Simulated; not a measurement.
# Sc3OsC4, a composed functional: a self-consistent calculation at fixed positions

Program: an electronic-structure code (development build), plane waves with its own PAW datasets. The cell is strained, with displaced atoms. It was generated, and needn't be a real material.

## Input

Lengths are in Å, energies in eV and positions fractional. Keys for the starting density, mixing and convergence are left out.

```yaml
crystal:
  lattice:
    - [-0.043888, 4.610912, 0.009418]
    - [3.415372, -0.032598, 0.003232]
    - [1.679739, 2.276166, -6.324921]
  atoms:
    - { symbol: Sc, position: [0.499134, 0.000154, 0.997356] }
    - { symbol: Sc, position: [0.18847, 0.191361, 0.627982] }
    - { symbol: Sc, position: [0.80741, 0.802716, 0.38009] }
    - { symbol: Os, position: [0.996497, 0.503752, 0.997823] }
    - { symbol: C, position: [0.542181, 0.351388, 0.253233] }
    - { symbol: C, position: [0.205351, 0.378344, 0.270278] }
    - { symbol: C, position: [0.464407, 0.62692, 0.743936] }
    - { symbol: C, position: [0.781195, 0.628547, 0.73881] }
kpoints:
  mp_grid: { grid: [3, 4, 2], shift: [0, 0, 0] }
magnetization:
  spin_polarized: false
scf:
  occupations: { method: fermi_dirac }
hamiltonian:
  pseudopotentials: { kind: paw }
  xc: { preset: r2scan0, exx: 0.219 }
total_charge: 1
basis:
  ecutwfc: 500
```

## Result

The hybrid ran on the mesh above. Its free energy and density were then corrected to a 4×6×3 mesh, by adding the change that an r2SCAN run showed between the two meshes.

- Free energy: -18837.4651 eV per cell, -2354.6831 eV per atom (its zero depends on the PAW datasets)
- Valence electrons: 64
- k-points at the start of the run: 14
- Spin: not polarised

Electrons near each atom are the smooth valence density's integral over a sphere (radii in Å: Sc 1.40, Os 1.40, C 1.06). The spheres may overlap, only waves up to 11 Å⁻¹ are summed, and the values aren't ionic charges.

| Atom | Electrons |
|---|---|
| Sc 1 | 9.62 |
| Sc 2 | 9.52 |
| Sc 3 | 9.53 |
| Os 4 | 14.86 |
| C 5 | 3.91 |
| C 6 | 3.86 |
| C 7 | 4.04 |
| C 8 | 4.01 |

Long-wave Fourier components of the smooth valence density, as its integral over the cell times exp(-iG·r), in electrons:

| h k l | d, Å | Re | Im |
|---|---|---|---|
| 0 0 1 | 6.331 | 9.07 | 0.70 |
| 1 0 0 | 4.338 | 5.40 | 0.48 |
| 1 0 1 | 4.326 | 5.93 | 0.07 |
| 0 1 0 | 3.299 | -5.49 | 0.18 |
| 0 1 1 | 3.296 | -4.58 | 0.02 |
| 0 0 2 | 3.166 | 6.70 | 0.68 |
| 1 0 -1 | 3.120 | -5.34 | 0.06 |
| 1 0 2 | 3.107 | -4.59 | 0.67 |
| 1 -1 0 | 2.769 | 1.71 | -0.51 |
| 1 1 1 | 2.719 | 2.55 | -0.04 |
| 0 1 -1 | 2.657 | -5.90 | -0.01 |
| 0 1 2 | 2.652 | -6.38 | 0.46 |
| 1 -1 -1 | 2.538 | -20.2 | -1.03 |
| 1 -1 1 | 2.537 | -21.0 | 0.10 |

This state isn't known to be the ground state.
